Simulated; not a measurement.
# F6KYCs2, B3LYP: a self-consistent calculation at fixed positions

Program: an electronic-structure code (development build), plane waves with its own PAW datasets. The cell matches entry 1539460 of the Crystallography Open Database, at 0.998 times its volume per atom.

## Input

Lengths are in Å, energies in eV and positions fractional. Keys for the starting density, mixing and convergence are left out.

```yaml
crystal:
  lattice:
    - [0.0, 4.718661, 4.718661]
    - [4.718661, 0.0, 4.718661]
    - [4.718661, 4.718661, 0.0]
  atoms:
    - { symbol: F, position: [0.775, 0.225, 0.225] }
    - { symbol: F, position: [0.225, 0.775, 0.225] }
    - { symbol: F, position: [0.225, 0.775, 0.775] }
    - { symbol: F, position: [0.775, 0.225, 0.775] }
    - { symbol: F, position: [0.225, 0.225, 0.775] }
    - { symbol: F, position: [0.775, 0.775, 0.225] }
    - { symbol: K, position: [0.5, 0.5, 0.5] }
    - { symbol: "Y", position: [0.0, 0.0, 0.0] }
    - { symbol: Cs, position: [0.25, 0.25, 0.25] }
    - { symbol: Cs, position: [0.75, 0.75, 0.75] }
kpoints:
  mp_grid: { grid: [2, 2, 2], shift: [0, 0, 0] }
magnetization:
  spin_polarized: false
scf:
  occupations: { method: methfessel_paxton, width: 0.0566 }
hamiltonian:
  pseudopotentials: { kind: paw }
  xc: b3lyp
basis:
  ecutwfc: 420
```

## Result

The hybrid ran on the mesh above. Its free energy and density were then corrected to a 4×4×4 mesh, by adding the change that a BLYP run showed between the two meshes.

- Free energy: -21661.1470 eV per cell, -2166.1147 eV per atom (its zero depends on the PAW datasets)
- Valence electrons: 80
- k-points at the start of the run: 3
- Spin: not polarised

Electrons near each atom are the smooth valence density's integral over a sphere (radii in Å: F 0.96, K 1.40, Y 1.40, Cs 1.40). The spheres may overlap, only waves up to 11 Å⁻¹ are summed, and the values aren't ionic charges.

| Atom | Electrons |
|---|---|
| F 1 | 6.75 |
| F 2 | 6.75 |
| F 3 | 6.75 |
| F 4 | 6.75 |
| F 5 | 6.75 |
| F 6 | 6.75 |
| K 7 | 7.88 |
| Y 8 | 9.23 |
| Cs 9 | 6.67 |
| Cs 10 | 6.67 |

Long-wave Fourier components of the smooth valence density, as its integral over the cell times exp(-iG·r), in electrons:

| h k l | d, Å | Re | Im |
|---|---|---|---|
| 0 0 1 | 5.449 | 7.23 | 0.00 |
| 0 1 0 | 5.449 | 7.23 | 0.00 |
| 1 0 0 | 5.449 | 7.23 | 0.00 |
| 1 1 1 | 5.449 | 7.23 | 0.00 |
| 0 1 1 | 4.719 | 17.1 | 0.00 |
| 1 0 1 | 4.719 | 17.1 | 0.00 |
| 1 1 0 | 4.719 | 17.1 | 0.00 |
| 0 1 -1 | 3.337 | 8.09 | 0.00 |
| 1 0 -1 | 3.337 | 8.09 | 0.00 |
| 1 1 2 | 3.337 | 8.09 | 0.00 |
| 1 -1 0 | 3.337 | 8.09 | 0.00 |
| 1 2 1 | 3.337 | 8.09 | 0.00 |
| 2 1 1 | 3.337 | 8.09 | 0.00 |
| 0 1 2 | 2.845 | -1.38 | 0.00 |

This state isn't known to be the ground state.
